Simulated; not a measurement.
# S8Rh2Y4, PBE: a self-consistent calculation at fixed positions

Program: an electronic-structure code (development build), plane waves with its own PAW datasets. The cell is a known structure type with other elements put in, then strained and with its atoms displaced. It was generated, and needn't be a real material.

## Input

Lengths are in Å, energies in eV and positions fractional. Keys for the starting density, mixing and convergence are left out.

```yaml
crystal:
  lattice:
    - [-5.566723, 0.057672, 4.238562]
    - [5.562087, -0.144681, 4.232629]
    - [-0.126352, 6.687043, 4.167347]
  atoms:
    - { symbol: S, position: [0.98556, 0.575212, 0.760805] }
    - { symbol: S, position: [0.2951, 0.751076, 0.260906] }
    - { symbol: S, position: [0.28639, 0.234164, 0.216118] }
    - { symbol: S, position: [0.512202, 0.555027, 0.728371] }
    - { symbol: Rh, position: [0.973004, 0.992275, 0.995774] }
    - { symbol: Rh, position: [0.74575, 0.254107, 0.506318] }
    - { symbol: "Y", position: [0.934788, 0.825561, 0.458316] }
    - { symbol: "Y", position: [0.303951, 0.384724, 0.5315] }
    - { symbol: "Y", position: [0.592607, 0.186886, 0.937469] }
    - { symbol: "Y", position: [0.130988, 0.538045, 0.032857] }
    - { symbol: S, position: [0.76356, 0.097527, 0.243827] }
    - { symbol: S, position: [0.339315, 0.02071, 0.782712] }
    - { symbol: S, position: [0.849228, 0.030136, 0.73234] }
    - { symbol: S, position: [0.75282, 0.599562, 0.263702] }
kpoints:
  mp_grid: { grid: [3, 3, 3], shift: [0.0, 0.5, 0.5] }
magnetization:
  spin_polarized: false
scf:
  occupations: { method: fermi_dirac }
  lower_state_search: "off"
hamiltonian:
  pseudopotentials: { kind: paw }
  xc: pbe
basis:
  ecutwfc: 420
```

## Result

- Free energy: -35435.0289 eV per cell, -2531.0735 eV per atom (its zero depends on the PAW datasets)
- Energy extrapolated to zero smearing: -35434.8354 eV per cell
- Valence electrons: 126
- k-points at the start of the run: 14
- Spin: not polarised

Electrons near each atom are the smooth valence density's integral over a sphere (radii in Å: S 1.32, Rh 1.40, Y 1.40). The spheres may overlap, only waves up to 11 Å⁻¹ are summed, and the values aren't ionic charges.

| Atom | Electrons |
|---|---|
| S 1 | 5.34 |
| S 2 | 5.30 |
| S 3 | 5.34 |
| S 4 | 5.34 |
| Rh 5 | 16.05 |
| Rh 6 | 16.00 |
| Y 7 | 8.83 |
| Y 8 | 8.72 |
| Y 9 | 8.86 |
| Y 10 | 8.75 |
| S 11 | 5.25 |
| S 12 | 5.35 |
| S 13 | 5.37 |
| S 14 | 5.31 |

Long-wave Fourier components of the smooth valence density, as its integral over the cell times exp(-iG·r), in electrons:

| h k l | d, Å | Re | Im |
|---|---|---|---|
| 0 0 1 | 6.726 | 0.24 | 2.01 |
| 0 1 0 | 6.116 | 8.04 | -15.7 |
| 1 0 1 | 6.043 | 7.56 | -15.7 |
| 1 0 0 | 6.014 | 16.2 | 12.0 |
| 0 1 1 | 5.931 | 19.0 | 7.52 |
| 1 -1 0 | 5.562 | 0.56 | -1.69 |
| 1 -1 1 | 4.365 | 4.62 | 0.94 |
| 1 1 1 | 4.235 | -4.11 | 3.65 |
| 1 -1 -1 | 4.211 | 1.71 | 3.14 |
| 0 1 -1 | 3.800 | 7.95 | 5.45 |
| 1 0 2 | 3.744 | 9.56 | 7.74 |
| 1 0 -1 | 3.724 | 9.72 | -6.77 |
| 0 1 2 | 3.668 | 2.62 | -6.85 |
| 1 1 0 | 3.617 | 20.5 | 25.2 |

This state isn't known to be the ground state.
